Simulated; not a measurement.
# Ga4Ti2Er, PBE: a self-consistent calculation at fixed positions

Program: an electronic-structure code (development build), plane waves with its own PAW datasets. The cell is strained, with displaced atoms. It was generated, and needn't be a real material.

## Input

Lengths are in Å, energies in eV and positions fractional. Keys for the starting density, mixing and convergence are left out.

```yaml
crystal:
  lattice:
    - [0.022926, -0.000678, 5.418591]
    - [3.349568, -3.347351, 2.723764]
    - [3.315941, 3.33665, -2.695658]
  atoms:
    - { symbol: Ga, position: [0.303509, 0.021422, 0.587755] }
    - { symbol: Ga, position: [0.274566, 0.415414, 0.987861] }
    - { symbol: Ga, position: [0.689593, 0.011091, 0.38711] }
    - { symbol: Ga, position: [0.679836, 0.616986, 0.014675] }
    - { symbol: Ti, position: [0.749303, 0.497908, 0.50559] }
    - { symbol: Ti, position: [0.206761, 0.522347, 0.483403] }
    - { symbol: Er, position: [0.019899, 0.004933, 0.01991] }
kpoints:
  mp_grid: { grid: [4, 4, 4], shift: [0.5, 0.5, 0.0] }
magnetization:
  spin_polarized: true
scf:
  occupations: { method: fermi_dirac }
hamiltonian:
  pseudopotentials: { kind: paw }
  xc: pbe
basis:
  ecutwfc: 420
```

## Result

- Free energy: -32221.8401 eV per cell, -4603.1200 eV per atom (its zero depends on the PAW datasets)
- Energy extrapolated to zero smearing: -32221.7019 eV per cell
- Valence electrons: 98
- k-points at the start of the run: 32
- Spin: collinear
- Total spin moment of the cell: about 2.6 μB

Electrons near each atom are the smooth valence density's integral over a sphere (radii in Å: Ga 1.40, Ti 1.40, Er 1.40). The spheres may overlap, only waves up to 11 Å⁻¹ are summed, and the values aren't ionic charges. The spin moments are the program's own, from other spheres that don't overlap.

| Atom | Electrons | Spin moment, μB |
|---|---|---|
| Ga 1 | 12.27 | 0.00 |
| Ga 2 | 12.27 | 0.00 |
| Ga 3 | 12.29 | 0.00 |
| Ga 4 | 12.25 | 0.00 |
| Ti 5 | 10.99 | 0.01 |
| Ti 6 | 11.00 | 0.01 |
| Er 7 | 20.00 | 2.60 |

Long-wave Fourier components of the smooth valence density, as its integral over the cell times exp(-iG·r), in electrons:

| h k l | d, Å | Re | Im |
|---|---|---|---|
| 0 1 0 | 4.727 | 3.15 | 0.23 |
| 0 0 1 | 4.712 | 2.95 | -4.53 |
| 1 1 0 | 4.222 | 1.07 | -2.42 |
| 1 1 -1 | 4.209 | 6.90 | 0.00 |
| 1 0 0 | 4.208 | 6.08 | -2.89 |
| 1 0 -1 | 4.187 | 2.67 | -0.98 |
| 0 1 -1 | 3.342 | -1.03 | 4.34 |
| 0 1 1 | 3.333 | 1.47 | -0.91 |
| 2 1 -1 | 2.709 | 34.3 | -3.50 |
| 1 2 0 | 2.624 | 19.7 | -2.02 |
| 1 2 -1 | 2.623 | 23.8 | -0.63 |
| 1 1 1 | 2.619 | 21.6 | -3.71 |
| 1 0 1 | 2.617 | 20.5 | -2.77 |
| 1 -1 0 | 2.614 | 18.1 | 0.83 |

This state isn't known to be the ground state. An open f shell has many self-consistent states, and a run often ends in a higher one.
